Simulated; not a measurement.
# Cl2Mg, PBE: a self-consistent calculation at fixed positions

Program: an electronic-structure code (development build), plane waves with its own PAW datasets. The cell is disordered. It was generated, and needn't be a real material.

## Input

Lengths are in Å, energies in eV and positions fractional. Keys for the starting density, mixing and convergence are left out.

```yaml
crystal:
  lattice:
    - [3.930143, -0.337986, 0.232377]
    - [0.26514, 4.061156, 0.169984]
    - [-0.589576, 0.27686, 4.464376]
  atoms:
    - { symbol: Cl, position: [0.001571, 0.290465, 0.305787] }
    - { symbol: Cl, position: [0.635861, 0.243667, 0.787817] }
    - { symbol: Mg, position: [0.139393, 0.746282, 0.778534] }
kpoints:
  mp_grid: { grid: [5, 5, 4], shift: [0.5, 0.0, 0.0] }
magnetization:
  spin_polarized: false
scf:
  occupations: { method: fermi_dirac }
  lower_state_search: "off"
hamiltonian:
  pseudopotentials: { kind: paw }
  xc: pbe
basis:
  ecutwfc: 420
```

## Result

- Free energy: -4085.2517 eV per cell, -1361.7506 eV per atom (its zero depends on the PAW datasets)
- Energy extrapolated to zero smearing: -4085.2466 eV per cell
- Valence electrons: 24
- k-points at the start of the run: 51
- Spin: not polarised

Electrons near each atom are the smooth valence density's integral over a sphere (radii in Å: Cl 1.28, Mg 1.40). The spheres may overlap, only waves up to 11 Å⁻¹ are summed, and the values aren't ionic charges.

| Atom | Electrons |
|---|---|
| Cl 1 | 6.22 |
| Cl 2 | 6.25 |
| Mg 3 | 8.47 |

Long-wave Fourier components of the smooth valence density, as its integral over the cell times exp(-iG·r), in electrons:

| h k l | d, Å | Re | Im |
|---|---|---|---|
| 0 0 1 | 4.479 | 0.82 | 7.95 |
| 0 1 0 | 4.055 | -1.25 | -1.97 |
| 1 0 0 | 3.939 | 6.53 | -2.44 |
| 0 1 1 | 3.155 | -6.43 | 2.54 |
| 1 0 -1 | 3.076 | -3.67 | 1.03 |
| 0 1 -1 | 2.876 | 6.84 | 0.75 |
| 1 0 1 | 2.853 | 1.90 | -1.17 |
| 1 -1 0 | 2.841 | -8.64 | -3.16 |
| 1 1 0 | 2.810 | 6.49 | 3.66 |
| 1 -1 -1 | 2.541 | -9.18 | 4.47 |
| 1 1 1 | 2.392 | -6.31 | 8.82 |
| 1 1 -1 | 2.369 | 9.07 | -4.98 |
| 1 -1 1 | 2.279 | 5.85 | -7.56 |
| 0 0 2 | 2.239 | -9.07 | 4.35 |

This state isn't known to be the ground state.
